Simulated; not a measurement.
# NaCrSe2, a composed functional: a self-consistent calculation at fixed positions

Program: an electronic-structure code (development build), plane waves with its own PAW datasets. The cell is a known structure type with other elements put in, at an estimated volume. It was generated, and needn't be a real material.

## Input

Lengths are in Å, energies in eV and positions fractional. Keys for the starting density, mixing and convergence are left out.

```yaml
crystal:
  lattice:
    - [1.880142, 3.2565, 0.0]
    - [-1.880142, 3.2565, 0.0]
    - [0.0, -2.170997, 6.873679]
  atoms:
    - { symbol: Na, position: [0.5, 0.5, 0.5] }
    - { symbol: Cr, position: [0.0, 0.0, 0.0], spin: 3.0 }
    - { symbol: Se, position: [0.2662, 0.2662, 0.7986] }
    - { symbol: Se, position: [0.7338, 0.7338, 0.2014] }
kpoints:
  mp_grid: { grid: [3, 3, 2], shift: [0, 0, 0] }
magnetization:
  spin_polarized: true
scf:
  occupations: { method: fermi_dirac }
hamiltonian:
  pseudopotentials: { kind: paw }
  xc: { preset: r2scan0, exx: 0.277 }
basis:
  ecutwfc: 500
```

## Result

The hybrid ran on the mesh above. Its free energy and density were then corrected to a 6×6×3 mesh, by adding the change that an r2SCAN run showed between the two meshes.

- Free energy: -15828.7601 eV per cell, -3957.1900 eV per atom (its zero depends on the PAW datasets)
- Valence electrons: 55
- k-points at the start of the run: 8
- Spin: collinear
- Total spin moment of the cell: about 3.0 μB

Electrons near each atom are the smooth valence density's integral over a sphere (radii in Å: Na 1.40, Cr 1.40, Se 1.40). The spheres may overlap, only waves up to 11 Å⁻¹ are summed, and the values aren't ionic charges. The spin moments are the program's own, from other spheres that don't overlap.

| Atom | Electrons | Spin moment, μB |
|---|---|---|
| Na 1 | 8.28 | -0.01 |
| Cr 2 | 13.08 | 3.11 |
| Se 3 | 15.19 | -0.14 |
| Se 4 | 15.19 | -0.14 |

Long-wave Fourier components of the smooth valence density, as its integral over the cell times exp(-iG·r), in electrons:

| h k l | d, Å | Re | Im |
|---|---|---|---|
| 0 0 1 | 6.874 | 13.3 | 0.00 |
| 0 0 2 | 3.437 | -2.43 | 0.00 |
| 1 1 -1 | 3.217 | 0.55 | 0.00 |
| 0 1 0 | 3.217 | 0.55 | 0.00 |
| 1 0 0 | 3.217 | 0.55 | 0.00 |
| 1 1 0 | 3.105 | -5.70 | 0.00 |
| 0 1 -1 | 3.105 | -5.70 | 0.00 |
| 1 0 -1 | 3.105 | -5.70 | 0.00 |
| 1 1 -2 | 2.753 | 34.1 | 0.00 |
| 0 1 1 | 2.753 | 34.1 | 0.00 |
| 1 0 1 | 2.753 | 34.1 | 0.00 |
| 0 1 -2 | 2.556 | -7.37 | 0.00 |
| 1 1 1 | 2.556 | -7.37 | 0.00 |
| 1 0 -2 | 2.556 | -7.37 | 0.00 |

This state isn't known to be the ground state.
